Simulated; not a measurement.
# K2Au2S2, a composed functional: a self-consistent calculation at fixed positions

Program: an electronic-structure code (development build), plane waves with its own PAW datasets. The cell is strained, with displaced atoms. It was generated, and needn't be a real material.

## Input

Lengths are in Å, energies in eV and positions fractional. Keys for the starting density, mixing and convergence are left out.

```yaml
crystal:
  lattice:
    - [3.045704, 3.95527, -0.062154]
    - [3.142818, -4.033257, 0.039495]
    - [0.023435, 0.084426, -6.560111]
  atoms:
    - { symbol: K, position: [0.381174, 0.577103, 0.732794] }
    - { symbol: K, position: [0.619515, 0.393548, 0.236969] }
    - { symbol: Au, position: [0.017997, 0.00629, 0.042564] }
    - { symbol: Au, position: [0.037571, 0.043277, 0.501755] }
    - { symbol: S, position: [0.837158, 0.252849, 0.762125] }
    - { symbol: S, position: [0.184544, 0.785333, 0.267143] }
kpoints:
  mp_grid: { grid: [3, 2, 2], shift: [0, 0, 0] }
magnetization:
  spin_polarized: false
scf:
  occupations: { method: gaussian, width: 0.0585 }
hamiltonian:
  pseudopotentials: { kind: paw }
  xc:
    exchange: pbe
    correlation: pbe
    exx: { coeff: 0.166, omega: 0.246 }
basis:
  ecutwfc: 420
```

## Result

The hybrid ran on the mesh above. Its free energy and density were then corrected to a 4×4×3 mesh, by adding the change that a PBE run showed between the two meshes.

- Free energy: -31188.0331 eV per cell, -5198.0055 eV per atom (its zero depends on the PAW datasets)
- Valence electrons: 68
- k-points at the start of the run: 8
- Spin: not polarised

Electrons near each atom are the smooth valence density's integral over a sphere (radii in Å: K 1.40, Au 1.40, S 1.32). The spheres may overlap, only waves up to 11 Å⁻¹ are summed, and the values aren't ionic charges.

| Atom | Electrons |
|---|---|
| K 1 | 7.87 |
| K 2 | 7.84 |
| Au 3 | 17.98 |
| Au 4 | 18.03 |
| S 5 | 5.38 |
| S 6 | 5.68 |

Long-wave Fourier components of the smooth valence density, as the integral over the cell of the density times exp(-iG·r), in electrons:

| h k l | d, Å | Re | Im |
|---|---|---|---|
| 0 0 1 | 6.558 | -0.96 | -4.27 |
| 0 1 0 | 4.951 | 20.3 | -6.08 |
| 1 0 0 | 4.833 | 24.8 | -5.65 |
| 1 -1 0 | 3.992 | 25.0 | -1.16 |
| 0 1 -1 | 3.970 | -0.61 | 7.12 |
| 0 1 1 | 3.933 | 0.80 | -3.13 |
| 1 0 1 | 3.931 | 1.21 | 0.08 |
| 1 0 -1 | 3.851 | -1.43 | 6.25 |
| 1 -1 1 | 3.450 | -15.2 | -4.61 |
| 1 -1 -1 | 3.372 | 13.7 | 0.37 |
| 0 0 2 | 3.279 | 6.59 | -7.65 |
| 1 1 0 | 3.094 | 37.2 | -7.70 |
| 1 1 1 | 2.806 | 0.30 | 0.18 |
| 1 1 -1 | 2.790 | 1.06 | 6.62 |

This state isn't known to be the ground state.
